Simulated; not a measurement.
# HoS, r2SCAN +U: a self-consistent calculation at fixed positions

Program: an electronic-structure code (development build), plane waves with its own PAW datasets. The cell is a known structure type with other elements put in, then strained and with its atoms displaced. It was generated, and needn't be a real material.

## Input

Lengths are in Å, energies in eV and positions fractional. Keys for the starting density, mixing and convergence are left out.

```yaml
crystal:
  lattice:
    - [0.014662, 2.790251, 2.770291]
    - [2.737644, 0.031778, 2.753174]
    - [2.760144, 2.795636, 0.009277]
  atoms:
    - { symbol: Ho, position: [0.998393, 0.023016, 0.972151] }
    - { symbol: S, position: [0.455026, 0.489724, 0.563527] }
kpoints:
  mp_grid: { grid: [6, 6, 6], shift: [0.0, 0.0, 0.0] }
magnetization:
  spin_polarized: false
scf:
  occupations: { method: methfessel_paxton, width: 0.0126 }
hamiltonian:
  pseudopotentials: { kind: paw }
  xc: r2scan
  hubbard: { projectors: atomic, sites: [{ species: Ho, l: f, u_eff: 3.04 }] }
basis:
  ecutwfc: 500
```

## Result

- Free energy: -12237.1060 eV per cell, -6118.5530 eV per atom (its zero depends on the PAW datasets)
- Energy extrapolated to zero smearing: -12237.1060 eV per cell
- Valence electrons: 27
- k-points at the start of the run: 112
- Spin: not polarised

Electrons near each atom are the smooth valence density's integral over a sphere (radii in Å: Ho 1.40, S 1.32). The spheres may overlap, only waves up to 11 Å⁻¹ are summed, and the values aren't ionic charges.

| Atom | Electrons |
|---|---|
| Ho 1 | 19.05 |
| S 2 | 5.59 |

Eigenvalues of the Hubbard occupation matrices (for one spin):

- Ho 1 4f: 0.01 0.32 0.99 0.99 1.00 1.00 1.00

Long-wave Fourier components of the smooth valence density, as the integral over the cell of the density times exp(-iG·r), in electrons:

| h k l | d, Å | Re | Im |
|---|---|---|---|
| 1 1 1 | 3.206 | 11.2 | 0.74 |
| 0 0 1 | 3.192 | 11.2 | 3.66 |
| 1 0 0 | 3.184 | 11.3 | -0.71 |
| 0 1 0 | 3.158 | 11.0 | -2.23 |
| 1 0 1 | 2.777 | 15.0 | 2.09 |
| 1 1 0 | 2.757 | 14.8 | -0.93 |
| 0 1 1 | 2.741 | 14.9 | -0.36 |
| 2 1 1 | 1.966 | 9.87 | 0.64 |
| 1 1 2 | 1.964 | 9.61 | 1.63 |
| 0 1 -1 | 1.947 | 9.25 | -2.54 |
| 1 0 -1 | 1.947 | 9.47 | -1.04 |
| 1 2 1 | 1.941 | 9.67 | -0.93 |
| 1 -1 0 | 1.938 | 9.59 | 1.53 |
| 2 1 2 | 1.682 | 7.02 | 1.68 |

This state isn't known to be the ground state. Spin polarisation was switched off, and a magnetic state may lie much lower.
